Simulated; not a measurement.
# Ni2S2Tl, r2SCAN: a self-consistent calculation at fixed positions

Program: an electronic-structure code (development build), plane waves with its own PAW datasets. The cell is strained, with displaced atoms. It was generated, and needn't be a real material.

## Input

Lengths are in Å, energies in eV and positions fractional. Keys for the starting density, mixing and convergence are left out.

```yaml
crystal:
  lattice:
    - [0.012084, 3.802045, -0.00458]
    - [3.797351, 0.012084, -0.036429]
    - [1.966057, 1.914776, -6.286692]
  atoms:
    - { symbol: Ni, position: [0.799201, 0.243793, 0.492277] }
    - { symbol: Ni, position: [0.208905, 0.728471, 0.510973] }
    - { symbol: S, position: [0.336683, 0.371638, 0.287131] }
    - { symbol: S, position: [0.612685, 0.60944, 0.738951] }
    - { symbol: Tl, position: [0.025892, 0.981199, 0.968484] }
kpoints:
  mp_grid: { grid: [5, 5, 3], shift: [0.0, 0.5, 0.0] }
magnetization:
  spin_polarized: false
scf:
  occupations: { method: gaussian, width: 0.0332 }
  lower_state_search: "off"
hamiltonian:
  pseudopotentials: { kind: paw }
  xc: r2scan
basis:
  ecutwfc: 500
```

## Result

- Free energy: -24961.8683 eV per cell, -4992.3737 eV per atom (its zero depends on the PAW datasets)
- Energy extrapolated to zero smearing: -24961.8668 eV per cell
- Valence electrons: 61
- k-points at the start of the run: 38
- Spin: not polarised

Electrons near each atom are the smooth valence density's integral over a sphere (radii in Å: Ni 1.38, S 1.32, Tl 1.40). The spheres may overlap, only waves up to 11 Å⁻¹ are summed, and the values aren't ionic charges.

| Atom | Electrons |
|---|---|
| Ni 1 | 17.79 |
| Ni 2 | 17.70 |
| S 3 | 5.47 |
| S 4 | 5.37 |
| Tl 5 | 11.19 |

Long-wave Fourier components of the smooth valence density, as its integral over the cell times exp(-iG·r), in electrons:

| h k l | d, Å | Re | Im |
|---|---|---|---|
| 0 0 1 | 6.265 | -24.1 | 2.60 |
| 0 1 1 | 3.653 | 3.72 | 2.61 |
| 1 0 1 | 3.641 | -2.84 | 0.18 |
| 1 0 0 | 3.636 | 12.1 | -2.22 |
| 0 1 0 | 3.614 | 1.77 | 0.55 |
| 0 0 2 | 3.133 | 29.0 | 3.11 |
| 0 1 2 | 2.837 | 11.7 | 2.87 |
| 1 0 2 | 2.815 | 14.5 | 1.26 |
| 1 0 -1 | 2.808 | 0.87 | -1.16 |
| 0 1 -1 | 2.783 | 12.6 | 0.27 |
| 1 1 1 | 2.695 | -14.5 | 0.26 |
| 1 -1 0 | 2.678 | -14.8 | 1.58 |
| 1 1 2 | 2.490 | 28.3 | 2.83 |
| 1 -1 -1 | 2.473 | 27.3 | -5.13 |

This state isn't known to be the ground state.
